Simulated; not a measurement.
# Mn2O4H4, PBE +U: a self-consistent calculation at fixed positions

Program: an electronic-structure code (development build), plane waves with its own PAW datasets. The cell is a known structure type with other elements put in, at an estimated volume. It was generated, and needn't be a real material.

## Input

Lengths are in Å, energies in eV and positions fractional. Keys for the starting density, mixing and convergence are left out.

```yaml
crystal:
  lattice:
    - [2.922942, 0.0, 0.0]
    - [1.461471, -5.253083, 0.0]
    - [0.0, 0.0, -5.213311]
  atoms:
    - { symbol: Mn, position: [0.182, 0.636, 0.75], spin: 4.5 }
    - { symbol: Mn, position: [0.818, 0.364, 0.25], spin: -4.5 }
    - { symbol: O, position: [0.5583, 0.8834, 0.7466] }
    - { symbol: O, position: [0.4417, 0.1166, 0.2466] }
    - { symbol: O, position: [0.7994, 0.4012, 0.8033] }
    - { symbol: O, position: [0.2006, 0.5988, 0.3033] }
    - { symbol: H, position: [0.5058, 0.9884, 0.5882] }
    - { symbol: H, position: [0.4942, 0.0116, 0.0882] }
    - { symbol: H, position: [0.9001, 0.1998, 0.8086] }
    - { symbol: H, position: [0.0999, 0.8002, 0.3086] }
kpoints:
  mp_grid: { grid: [6, 4, 4], shift: [0.0, 0.0, 0.0] }
magnetization:
  spin_polarized: true
scf:
  occupations: { method: fermi_dirac, width: 0.0433 }
hamiltonian:
  pseudopotentials: { kind: paw }
  xc: pbe
  hubbard:
    sites: [{ species: Mn, l: d, u_eff: 2.3 }]
    projectors: all-electron-ortho-atomic
basis:
  ecutwfc: 420
```

## Result

- Free energy: -10129.0281 eV per cell, -1012.9028 eV per atom (its zero depends on the PAW datasets)
- Energy extrapolated to zero smearing: -10129.0267 eV per cell
- Valence electrons: 58
- k-points at the start of the run: 52
- Spin: collinear
- Total spin moment of the cell: about 0.0 μB

Electrons near each atom are the smooth valence density's integral over a sphere (radii in Å: Mn 1.40, O 0.95, H 0.66). The spheres may overlap, only waves up to 11 Å⁻¹ are summed, and the values aren't ionic charges. The spin moments are the program's own, from other spheres that don't overlap.

| Atom | Electrons | Spin moment, μB |
|---|---|---|
| Mn 1 | 14.95 | 3.84 |
| Mn 2 | 14.95 | -3.84 |
| O 3 | 5.92 | 0.03 |
| O 4 | 5.92 | -0.03 |
| O 5 | 5.88 | 0.02 |
| O 6 | 5.88 | -0.02 |
| H 7 | 0.99 | 0.01 |
| H 8 | 0.99 | -0.01 |
| H 9 | 0.85 | 0.01 |
| H 10 | 0.85 | -0.01 |

Long-wave Fourier components of the smooth valence density, as its integral over the cell times exp(-iG·r), in electrons:

| h k l | d, Å | Re | Im |
|---|---|---|---|
| 0 1 0 | 5.253 | -15.8 | 0.00 |
| 0 1 1 | 3.700 | -17.5 | -2.64 |
| 0 1 -1 | 3.700 | 17.5 | -2.64 |
| 1 0 0 | 2.816 | 2.58 | 0.00 |
| 1 1 0 | 2.816 | 2.58 | 0.00 |
| 0 2 0 | 2.627 | 1.11 | 0.00 |
| 0 0 2 | 2.607 | -33.9 | 4.47 |
| 1 0 1 | 2.478 | 6.41 | 2.48 |
| 1 0 -1 | 2.478 | -6.41 | 2.48 |
| 1 1 1 | 2.478 | -6.41 | -2.48 |
| 1 1 -1 | 2.478 | 6.41 | -2.48 |
| 0 2 1 | 2.346 | 3.64 | 1.89 |
| 0 2 -1 | 2.346 | -3.64 | 1.89 |
| 0 1 2 | 2.335 | 10.8 | -4.46 |

This state isn't known to be the ground state.
